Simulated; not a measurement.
# La3BeAs, a composed functional: a self-consistent calculation at fixed positions

Program: an electronic-structure code (development build), plane waves with its own PAW datasets. The cell is a known structure type with other elements put in, at an estimated volume. It was generated, and needn't be a real material.

## Input

Lengths are in Å, energies in eV and positions fractional. Keys for the starting density, mixing and convergence are left out.

```yaml
crystal:
  lattice:
    - [5.063123, 0.0, 0.0]
    - [0.0, 5.063123, 0.0]
    - [0.0, 0.0, 5.063123]
  atoms:
    - { symbol: La, position: [0.5, 0.5, 0.0] }
    - { symbol: La, position: [0.0, 0.5, 0.5] }
    - { symbol: La, position: [0.5, 0.0, 0.5] }
    - { symbol: Be, position: [0.5, 0.5, 0.5] }
    - { symbol: As, position: [0.0, 0.0, 0.0] }
kpoints:
  mp_grid: { grid: [4, 4, 4], shift: [0.5, 0.5, 0.5] }
magnetization:
  spin_polarized: false
scf:
  occupations: { method: fermi_dirac }
  lower_state_search: "off"
hamiltonian:
  pseudopotentials: { kind: paw }
  xc: { exchange: b88, correlation: pbe }
basis:
  ecutwfc: 420
```

## Result

- Free energy: -23783.6169 eV per cell, -4756.7234 eV per atom (its zero depends on the PAW datasets)
- Energy extrapolated to zero smearing: -23783.5455 eV per cell
- Valence electrons: 50
- k-points at the start of the run: 4
- Spin: not polarised

Electrons near each atom are the smooth valence density's integral over a sphere (radii in Å: La 1.40, Be 1.31, As 1.40). The spheres may overlap, only waves up to 11 Å⁻¹ are summed, and the values aren't ionic charges.

| Atom | Electrons |
|---|---|
| La 1 | 8.41 |
| La 2 | 8.41 |
| La 3 | 8.41 |
| Be 4 | 2.55 |
| As 5 | 13.88 |

Long-wave Fourier components of the smooth valence density, as its integral over the cell times exp(-iG·r), in electrons:

| h k l | d, Å | Re | Im |
|---|---|---|---|
| 0 0 1 | 5.063 | 3.92 | 0.00 |
| 0 1 0 | 5.063 | 3.92 | 0.00 |
| 1 0 0 | 5.063 | 3.92 | 0.00 |
| 0 1 1 | 3.580 | 7.11 | 0.00 |
| 0 1 -1 | 3.580 | 7.11 | 0.00 |
| 1 0 1 | 3.580 | 7.11 | 0.00 |
| 1 0 -1 | 3.580 | 7.11 | 0.00 |
| 1 1 0 | 3.580 | 7.11 | 0.00 |
| 1 -1 0 | 3.580 | 7.11 | 0.00 |
| 1 1 1 | 2.923 | 20.7 | 0.00 |
| 1 1 -1 | 2.923 | 20.7 | 0.00 |
| 1 -1 1 | 2.923 | 20.7 | 0.00 |
| 1 -1 -1 | 2.923 | 20.7 | 0.00 |
| 0 0 2 | 2.532 | 17.6 | 0.00 |

This state isn't known to be the ground state.
